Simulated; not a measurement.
# NAuCa3, r2SCAN with spin-orbit coupling: a self-consistent calculation at fixed positions

Program: an electronic-structure code (development build), plane waves with its own PAW datasets. The cell is strained, with displaced atoms. It was generated, and needn't be a real material.

## Input

Lengths are in Å, energies in eV and positions fractional. Keys for the starting density, mixing and convergence are left out.

```yaml
crystal:
  lattice:
    - [4.862391, -0.020455, 0.023592]
    - [-0.020455, 4.795755, 0.023907]
    - [0.023592, 0.023907, 4.851037]
  atoms:
    - { symbol: "N", position: [0.46001, 0.516592, 0.45109] }
    - { symbol: Au, position: [0.040919, 0.039336, 0.042623] }
    - { symbol: Ca, position: [0.973641, 0.574789, 0.478841] }
    - { symbol: Ca, position: [0.504703, 0.017204, 0.464321] }
    - { symbol: Ca, position: [0.459517, 0.440882, 0.009553] }
kpoints:
  mp_grid: { grid: [4, 4, 4], shift: [0.0, 0.0, 0.0] }
magnetization:
  noncollinear: true
  spin_orbit: true
scf:
  occupations: { method: gaussian, width: 0.0861 }
hamiltonian:
  pseudopotentials: { kind: paw_fr }
  xc: r2scan
basis:
  ecutwfc: 500
```

## Result

- Free energy: -18990.0756 eV per cell, -3798.0151 eV per atom (its zero depends on the PAW datasets)
- Energy extrapolated to zero smearing: -18990.0723 eV per cell
- Valence electrons: 54
- k-points at the start of the run: 36
- Spin: spinor wavefunctions, with every site's spin moment under 0.01 μB

Electrons near each atom are the smooth valence density's integral over a sphere (radii in Å: N 1.02, Au 1.40, Ca 1.40). The spheres may overlap, only waves up to 11 Å⁻¹ are summed, and the values aren't ionic charges.

| Atom | Electrons |
|---|---|
| N 1 | 4.81 |
| Au 2 | 17.86 |
| Ca 3 | 8.51 |
| Ca 4 | 8.56 |
| Ca 5 | 8.65 |

Long-wave Fourier components of the smooth valence density, as the integral over the cell of the density times exp(-iG·r), in electrons:

| h k l | d, Å | Re | Im |
|---|---|---|---|
| 1 0 0 | 4.862 | 3.25 | -5.66 |
| 0 0 1 | 4.851 | 3.42 | -8.79 |
| 0 1 0 | 4.795 | 4.35 | -3.52 |
| 1 0 1 | 3.451 | 8.77 | -6.31 |
| 1 -1 0 | 3.429 | 11.8 | -3.62 |
| 0 1 1 | 3.427 | 9.05 | -10.3 |
| 1 0 -1 | 3.417 | 10.9 | -3.75 |
| 1 1 0 | 3.400 | 8.36 | 0.56 |
| 0 1 -1 | 3.393 | 10.3 | -5.38 |
| 1 1 1 | 2.802 | 19.7 | -6.73 |
| 1 -1 -1 | 2.800 | 22.4 | 4.12 |
| 1 -1 1 | 2.800 | 21.9 | -0.76 |
| 1 1 -1 | 2.766 | 21.0 | -2.76 |
| 2 0 0 | 2.431 | 23.6 | 0.24 |

This state isn't known to be the ground state.
